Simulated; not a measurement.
# La2Si4Al2, a composed functional: a self-consistent calculation at fixed positions

Program: an electronic-structure code (development build), plane waves with its own PAW datasets. The cell is strained, with displaced atoms. It was generated, and needn't be a real material.

## Input

Lengths are in Å, energies in eV and positions fractional. Keys for the starting density, mixing and convergence are left out.

```yaml
crystal:
  lattice:
    - [2.135391, 3.648079, -0.080784]
    - [-1.966481, 3.550558, -0.092817]
    - [0.032797, -0.273192, 11.006387]
  atoms:
    - { symbol: La, position: [0.997731, 0.948159, 0.185829] }
    - { symbol: La, position: [0.97001, 0.069921, 0.818983] }
    - { symbol: Si, position: [0.325846, 0.372963, 0.997714] }
    - { symbol: Si, position: [0.600386, 0.73527, 0.014964] }
    - { symbol: Si, position: [0.321785, 0.340113, 0.326268] }
    - { symbol: Si, position: [0.716243, 0.66823, 0.637902] }
    - { symbol: Al, position: [0.341072, 0.338609, 0.606933] }
    - { symbol: Al, position: [0.638609, 0.760568, 0.390816] }
kpoints:
  mp_grid: { grid: [5, 5, 2], shift: [0.5, 0.0, 0.5] }
magnetization:
  spin_polarized: false
scf:
  occupations: { method: fermi_dirac }
  lower_state_search: "off"
hamiltonian:
  pseudopotentials: { kind: paw }
  xc:
    exchange: { pbe: { weight: 1.0, kappa: 1.14, mu: 0.1995 } }
    correlation: lda
basis:
  ecutwfc: 420
```

## Result

- Free energy: -16291.0903 eV per cell, -2036.3863 eV per atom (its zero depends on the PAW datasets)
- Energy extrapolated to zero smearing: -16291.0419 eV per cell
- Valence electrons: 44
- k-points at the start of the run: 25
- Spin: not polarised

Electrons near each atom are the smooth valence density's integral over a sphere (radii in Å: La 1.40, Si 1.40, Al 1.40). The spheres may overlap, only waves up to 11 Å⁻¹ are summed, and the values aren't ionic charges.

| Atom | Electrons |
|---|---|
| La 1 | 8.52 |
| La 2 | 8.36 |
| Si 3 | 3.73 |
| Si 4 | 3.72 |
| Si 5 | 3.72 |
| Si 6 | 3.64 |
| Al 7 | 2.25 |
| Al 8 | 2.28 |

Long-wave Fourier components of the smooth valence density, as the integral over the cell of the density times exp(-iG·r), in electrons:

| h k l | d, Å | Re | Im |
|---|---|---|---|
| 0 0 1 | 10.996 | 7.31 | -0.93 |
| 0 0 2 | 5.498 | -6.34 | -0.61 |
| 0 0 3 | 3.666 | -2.67 | 1.29 |
| 1 0 0 | 3.635 | 6.09 | 0.62 |
| 1 1 0 | 3.593 | 5.26 | 1.29 |
| 0 1 0 | 3.490 | 6.05 | 0.12 |
| 1 0 -1 | 3.470 | 5.79 | -0.79 |
| 1 1 -1 | 3.466 | 0.80 | 0.02 |
| 1 0 1 | 3.433 | 0.95 | -0.01 |
| 1 1 1 | 3.367 | 8.08 | 0.27 |
| 0 1 -1 | 3.356 | 1.33 | 0.28 |
| 0 1 1 | 3.297 | 5.61 | -0.57 |
| 1 1 -2 | 3.078 | -6.71 | -1.15 |
| 1 0 -2 | 3.058 | -7.72 | -0.51 |

This state isn't known to be the ground state.
